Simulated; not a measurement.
# ScAu, PBE: a self-consistent calculation at fixed positions

Program: an electronic-structure code (development build), plane waves with its own PAW datasets. The cell matches entry 1510291 of the Crystallography Open Database, at 0.985 times its volume per atom.

## Input

Lengths are in Å, energies in eV and positions fractional. Keys for the starting density, mixing and convergence are left out.

```yaml
crystal:
  lattice:
    - [3.353322, 0.0, 0.0]
    - [0.0, 3.353322, 0.0]
    - [0.0, 0.0, 3.353322]
  atoms:
    - { symbol: Sc, position: [0.5, 0.5, 0.5] }
    - { symbol: Au, position: [0.0, 0.0, 0.0] }
kpoints:
  mp_grid: { grid: [5, 5, 5], shift: [0.5, 0.5, 0.5] }
magnetization:
  spin_polarized: false
scf:
  occupations: { method: fermi_dirac, width: 0.0135 }
  lower_state_search: "off"
hamiltonian:
  pseudopotentials: { kind: paw }
  xc: pbe
basis:
  ecutwfc: 420
```

## Result

- Free energy: -15286.6547 eV per cell, -7643.3274 eV per atom (its zero depends on the PAW datasets)
- Energy extrapolated to zero smearing: -15286.6529 eV per cell
- Valence electrons: 30
- k-points at the start of the run: 10
- Spin: not polarised

Electrons near each atom are the smooth valence density's integral over a sphere (radii in Å: Sc 1.40, Au 1.40). The spheres may overlap, only waves up to 11 Å⁻¹ are summed, and the values aren't ionic charges.

| Atom | Electrons |
|---|---|
| Sc 1 | 9.56 |
| Au 2 | 17.96 |

Long-wave Fourier components of the smooth valence density, as its integral over the cell times exp(-iG·r), in electrons:

| h k l | d, Å | Re | Im |
|---|---|---|---|
| 0 0 1 | 3.353 | 5.95 | 0.00 |
| 0 1 0 | 3.353 | 5.95 | 0.00 |
| 1 0 0 | 3.353 | 5.95 | 0.00 |
| 0 1 1 | 2.371 | 14.0 | 0.00 |
| 0 1 -1 | 2.371 | 14.0 | 0.00 |
| 1 0 1 | 2.371 | 14.0 | 0.00 |
| 1 0 -1 | 2.371 | 14.0 | 0.00 |
| 1 1 0 | 2.371 | 14.0 | 0.00 |
| 1 -1 0 | 2.371 | 14.0 | 0.00 |
| 1 1 1 | 1.936 | 2.63 | 0.00 |
| 1 1 -1 | 1.936 | 2.63 | 0.00 |
| 1 -1 1 | 1.936 | 2.63 | 0.00 |
| 1 -1 -1 | 1.936 | 2.63 | 0.00 |
| 0 0 2 | 1.677 | 7.98 | 0.00 |

This state isn't known to be the ground state.
